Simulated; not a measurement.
# Rb2Zn6Ge3, PBE: a self-consistent calculation at fixed positions

Program: an electronic-structure code (development build), plane waves with its own PAW datasets. The cell is a known structure type with other elements put in, at an estimated volume. It was generated, and needn't be a real material.

## Input

Lengths are in Å, energies in eV and positions fractional. Keys for the starting density, mixing and convergence are left out.

```yaml
crystal:
  lattice:
    - [3.97657, 6.88762, 0.0]
    - [-3.97657, 6.88762, 0.0]
    - [0.0, 0.0, 4.264003]
  atoms:
    - { symbol: Rb, position: [0.3333, 0.3334, 0.0] }
    - { symbol: Rb, position: [0.6667, 0.6666, 0.0] }
    - { symbol: Zn, position: [0.7107, 0.2893, 0.5] }
    - { symbol: Zn, position: [0.2893, 0.0, 0.5] }
    - { symbol: Zn, position: [0.0, 0.7107, 0.5] }
    - { symbol: Ge, position: [0.3808, 0.6192, 0.5] }
    - { symbol: Ge, position: [0.6192, 0.0, 0.5] }
    - { symbol: Ge, position: [0.0, 0.3808, 0.5] }
    - { symbol: Zn, position: [0.1896, 0.8104, 0.0] }
    - { symbol: Zn, position: [0.8104, 0.0, 0.0] }
    - { symbol: Zn, position: [0.0, 0.1896, 0.0] }
kpoints:
  mp_grid: { grid: [3, 3, 4], shift: [0.0, 0.0, 0.5] }
magnetization:
  spin_polarized: false
scf:
  occupations: { method: fermi_dirac }
  lower_state_search: "off"
hamiltonian:
  pseudopotentials: { kind: paw }
  xc: pbe
basis:
  ecutwfc: 420
```

## Result

- Free energy: -39333.2432 eV per cell, -3575.7494 eV per atom (its zero depends on the PAW datasets)
- Energy extrapolated to zero smearing: -39333.1774 eV per cell
- Valence electrons: 132
- k-points at the start of the run: 8
- Spin: not polarised

Electrons near each atom are the smooth valence density's integral over a sphere (radii in Å: Rb 1.40, Zn 1.40, Ge 1.40). The spheres may overlap, only waves up to 11 Å⁻¹ are summed, and the values aren't ionic charges.

| Atom | Electrons |
|---|---|
| Rb 1 | 7.57 |
| Rb 2 | 7.57 |
| Zn 3 | 11.12 |
| Zn 4 | 11.12 |
| Zn 5 | 11.12 |
| Ge 6 | 12.93 |
| Ge 7 | 12.93 |
| Ge 8 | 12.93 |
| Zn 9 | 11.27 |
| Zn 10 | 11.27 |
| Zn 11 | 11.27 |

Long-wave Fourier components of the smooth valence density, as its integral over the cell times exp(-iG·r), in electrons:

| h k l | d, Å | Re | Im |
|---|---|---|---|
| 0 1 0 | 6.888 | 11.4 | 0.00 |
| 1 0 0 | 6.888 | 11.4 | 0.00 |
| 1 1 0 | 6.888 | 11.4 | 0.00 |
| 0 0 1 | 4.264 | -22.4 | 0.00 |
| 1 -1 0 | 3.977 | -17.3 | 14.4 |
| 1 2 0 | 3.977 | -17.3 | 14.4 |
| 2 1 0 | 3.977 | -17.3 | -14.4 |
| 0 1 1 | 3.626 | 11.2 | 0.00 |
| 0 1 -1 | 3.626 | 11.2 | 0.00 |
| 1 0 1 | 3.626 | 11.2 | 0.00 |
| 1 0 -1 | 3.626 | 11.2 | 0.00 |
| 1 1 1 | 3.626 | 11.2 | 0.00 |
| 1 1 -1 | 3.626 | 11.2 | 0.00 |
| 0 2 0 | 3.444 | -3.88 | 0.00 |

This state isn't known to be the ground state.
